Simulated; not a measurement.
# Ga4Br4Te4, r2SCAN: a self-consistent calculation at fixed positions

Program: an electronic-structure code (development build), plane waves with its own PAW datasets. The cell is a known structure type with other elements put in, then strained and with its atoms displaced. It was generated, and needn't be a real material.

## Input

Lengths are in Å, energies in eV and positions fractional. Keys for the starting density, mixing and convergence are left out.

```yaml
crystal:
  lattice:
    - [6.002474, 0.003825, -0.095972]
    - [0.009455, 14.931006, -0.090554]
    - [-0.066944, -0.025552, 4.035478]
  atoms:
    - { symbol: Ga, position: [0.010817, 0.323263, 6.0e-05] }
    - { symbol: Ga, position: [0.961281, 0.673567, 0.032959] }
    - { symbol: Ga, position: [0.505719, 0.19958, 0.515196] }
    - { symbol: Ga, position: [0.506089, 0.815131, 0.452193] }
    - { symbol: Br, position: [0.259493, 0.42372, 0.949826] }
    - { symbol: Br, position: [0.729254, 0.576466, 0.015117] }
    - { symbol: Br, position: [0.758436, 0.065317, 0.523116] }
    - { symbol: Br, position: [0.210921, 0.911013, 0.477844] }
    - { symbol: Te, position: [0.226141, 0.158854, 0.995696] }
    - { symbol: Te, position: [0.754665, 0.848032, 0.014618] }
    - { symbol: Te, position: [0.753832, 0.332745, 0.530822] }
    - { symbol: Te, position: [0.264337, 0.667082, 0.536616] }
kpoints:
  mp_grid: { grid: [3, 2, 5], shift: [0.5, 0.5, 0.5] }
magnetization:
  spin_polarized: false
scf:
  occupations: { method: fermi_dirac }
  lower_state_search: "off"
hamiltonian:
  pseudopotentials: { kind: paw }
  xc: r2scan
basis:
  ecutwfc: 500
```

## Result

- Free energy: -54317.6977 eV per cell, -4526.4748 eV per atom (its zero depends on the PAW datasets)
- Energy extrapolated to zero smearing: -54317.6977 eV per cell
- Valence electrons: 144
- k-points at the start of the run: 15
- Spin: not polarised

Electrons near each atom are the smooth valence density's integral over a sphere (radii in Å: Ga 1.40, Br 1.40, Te 1.40). The spheres may overlap, only waves up to 11 Å⁻¹ are summed, and the values aren't ionic charges.

| Atom | Electrons |
|---|---|
| Ga 1 | 12.38 |
| Ga 2 | 12.35 |
| Ga 3 | 11.99 |
| Ga 4 | 12.23 |
| Br 5 | 6.24 |
| Br 6 | 6.38 |
| Br 7 | 6.05 |
| Br 8 | 6.15 |
| Te 9 | 14.07 |
| Te 10 | 14.16 |
| Te 11 | 14.30 |
| Te 12 | 14.14 |

Long-wave Fourier components of the smooth valence density, as its integral over the cell times exp(-iG·r), in electrons:

| h k l | d, Å | Re | Im |
|---|---|---|---|
| 0 1 0 | 14.930 | -0.54 | 0.02 |
| 0 2 0 | 7.465 | -43.4 | 2.79 |
| 1 0 0 | 6.000 | 1.79 | 3.06 |
| 1 1 0 | 5.569 | -16.1 | -1.74 |
| 1 -1 0 | 5.565 | -12.2 | 2.79 |
| 0 3 0 | 4.977 | 2.85 | 5.24 |
| 1 2 0 | 4.679 | -22.8 | 0.02 |
| 1 -2 0 | 4.675 | 29.2 | 1.00 |
| 0 0 1 | 4.034 | 0.52 | 0.87 |
| 0 1 -1 | 3.906 | -14.3 | 3.21 |
| 0 1 1 | 3.882 | 0.96 | -3.71 |
| 1 3 0 | 3.832 | 30.0 | 1.57 |
| 1 -3 0 | 3.829 | 39.2 | 4.53 |
| 0 4 0 | 3.732 | -35.8 | -0.28 |

This state isn't known to be the ground state.
